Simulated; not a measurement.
# F6CdTi, r2SCAN +U: a self-consistent calculation at fixed positions

Program: an electronic-structure code (development build), plane waves with its own PAW datasets. The cell is strained, with displaced atoms. It was generated, and needn't be a real material.

## Input

Lengths are in Å, energies in eV and positions fractional. Keys for the starting density, mixing and convergence are left out.

```yaml
crystal:
  lattice:
    - [5.47274, -0.01754, 0.06687]
    - [-2.75156, 4.757406, -0.031309]
    - [-2.682423, 1.593815, 4.56125]
  atoms:
    - { symbol: F, position: [0.451815, 0.987219, 0.208711] }
    - { symbol: F, position: [0.00187, 0.218653, 0.180167] }
    - { symbol: F, position: [0.746457, 0.626884, 0.190721] }
    - { symbol: F, position: [0.613918, 0.049873, 0.786866] }
    - { symbol: F, position: [0.961811, 0.809003, 0.826242] }
    - { symbol: F, position: [0.217738, 0.36794, 0.8129] }
    - { symbol: Cd, position: [0.022405, 0.024111, 0.018646] }
    - { symbol: Ti, position: [0.514442, 0.501521, 0.487449], spin: 1.0 }
kpoints:
  mp_grid: { grid: [4, 4, 4], shift: [0.0, 0.5, 0.0] }
magnetization:
  spin_polarized: true
scf:
  occupations: { method: fermi_dirac, width: 0.0905 }
hamiltonian:
  pseudopotentials: { kind: paw }
  xc: r2scan
  hubbard:
    projectors: all-electron-ortho-atomic
    sites: [{ species: Ti, l: d, u_eff: 2.95 }]
basis:
  ecutwfc: 500
```

## Result

- Free energy: -15624.7816 eV per cell, -1953.0977 eV per atom (its zero depends on the PAW datasets)
- Energy extrapolated to zero smearing: -15624.7769 eV per cell
- Valence electrons: 74
- k-points at the start of the run: 32
- Spin: collinear
- Total spin moment of the cell: about 2.0 μB

Electrons near each atom are the smooth valence density's integral over a sphere (radii in Å: F 0.96, Cd 1.40, Ti 1.40). The spheres may overlap, only waves up to 11 Å⁻¹ are summed, and the values aren't ionic charges. The spin moments are the program's own, from other spheres that don't overlap.

| Atom | Electrons | Spin moment, μB |
|---|---|---|
| F 1 | 6.68 | -0.04 |
| F 2 | 6.80 | 0.15 |
| F 3 | 6.72 | 0.06 |
| F 4 | 6.71 | -0.04 |
| F 5 | 6.81 | 0.13 |
| F 6 | 6.84 | 0.13 |
| Cd 7 | 20.70 | 0.32 |
| Ti 8 | 9.90 | 0.95 |

Eigenvalues of the Hubbard occupation matrices (spin up; spin down):

- Ti 8 3d: 0.05 0.07 0.12 0.28 0.99; 0.02 0.04 0.04 0.08 0.13

Long-wave Fourier components of the smooth valence density, as the integral over the cell of the density times exp(-iG·r), in electrons:

| h k l | d, Å | Re | Im |
|---|---|---|---|
| 0 0 1 | 4.593 | 20.9 | -2.74 |
| 1 0 0 | 4.503 | 9.97 | 2.41 |
| 0 1 0 | 4.488 | 14.5 | -4.24 |
| 1 -1 -1 | 4.465 | 12.2 | 2.84 |
| 1 -1 0 | 3.952 | 24.6 | 2.30 |
| 0 1 1 | 3.912 | 24.3 | -3.01 |
| 1 0 -1 | 3.858 | 22.2 | -2.96 |
| 1 0 1 | 2.814 | 25.5 | -0.65 |
| 0 1 -1 | 2.787 | 20.4 | -2.05 |
| 1 -1 -2 | 2.762 | 19.5 | -2.10 |
| 1 -2 -1 | 2.748 | 3.90 | -0.84 |
| 2 -1 -1 | 2.736 | 5.55 | -2.49 |
| 1 1 0 | 2.732 | 4.55 | -2.80 |
| 1 -1 1 | 2.406 | 5.27 | 0.47 |

This state isn't known to be the ground state.
